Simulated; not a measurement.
# CsF6Nb, PBE: a self-consistent calculation at fixed positions

Program: an electronic-structure code (development build), plane waves with its own PAW datasets. The cell is disordered. It was generated, and needn't be a real material.

## Input

Lengths are in Å, energies in eV and positions fractional. Keys for the starting density, mixing and convergence are left out.

```yaml
crystal:
  lattice:
    - [6.180515, 0.638128, -0.238125]
    - [-0.1342, 4.703572, -0.185271]
    - [0.139659, 0.28532, 5.590433]
  atoms:
    - { symbol: Cs, position: [0.75022, 0.068202, 0.384215] }
    - { symbol: F, position: [0.765131, 0.626209, 0.810895] }
    - { symbol: F, position: [0.259525, 0.906984, 0.375092] }
    - { symbol: F, position: [0.069363, 0.641908, 0.016824] }
    - { symbol: F, position: [0.052816, 0.603293, 0.674712] }
    - { symbol: F, position: [0.464582, 0.665057, 0.778508] }
    - { symbol: F, position: [0.899304, 0.27597, 0.885959] }
    - { symbol: Nb, position: [0.311403, 0.178789, 0.882767] }
kpoints:
  mp_grid: { grid: [3, 4, 3], shift: [0.5, 0.0, 0.0] }
magnetization:
  spin_polarized: false
scf:
  occupations: { method: fermi_dirac }
  lower_state_search: "off"
hamiltonian:
  pseudopotentials: { kind: paw }
  xc: pbe
basis:
  ecutwfc: 420
```

## Result

- Free energy: -15061.2636 eV per cell, -1882.6580 eV per atom (its zero depends on the PAW datasets)
- Energy extrapolated to zero smearing: -15061.0489 eV per cell
- Valence electrons: 64
- k-points at the start of the run: 19
- Spin: not polarised

Electrons near each atom are the smooth valence density's integral over a sphere (radii in Å: Cs 1.40, F 0.96, Nb 1.40). The spheres may overlap, only waves up to 11 Å⁻¹ are summed, and the values aren't ionic charges.

| Atom | Electrons |
|---|---|
| Cs 1 | 6.67 |
| F 2 | 6.48 |
| F 3 | 6.53 |
| F 4 | 6.52 |
| F 5 | 6.50 |
| F 6 | 6.54 |
| F 7 | 6.55 |
| Nb 8 | 10.47 |

Long-wave Fourier components of the smooth valence density, as its integral over the cell times exp(-iG·r), in electrons:

| h k l | d, Å | Re | Im |
|---|---|---|---|
| 1 0 0 | 6.200 | 7.70 | -5.73 |
| 0 0 1 | 5.599 | 10.1 | 19.8 |
| 0 1 0 | 4.695 | -3.40 | 5.55 |
| 1 0 -1 | 4.174 | 4.84 | -2.56 |
| 1 0 1 | 4.137 | 2.67 | -1.35 |
| 1 1 0 | 3.888 | -5.70 | -4.42 |
| 0 1 1 | 3.618 | -9.96 | -20.2 |
| 1 -1 0 | 3.614 | -9.62 | -5.82 |
| 0 1 -1 | 3.577 | -6.33 | 9.57 |
| 1 1 1 | 3.199 | -1.23 | -10.4 |
| 1 1 -1 | 3.188 | -12.9 | 7.09 |
| 2 0 0 | 3.100 | -4.57 | 6.47 |
| 1 -1 -1 | 3.056 | 3.45 | -6.59 |
| 1 -1 1 | 3.017 | 2.30 | 2.68 |

This state isn't known to be the ground state.
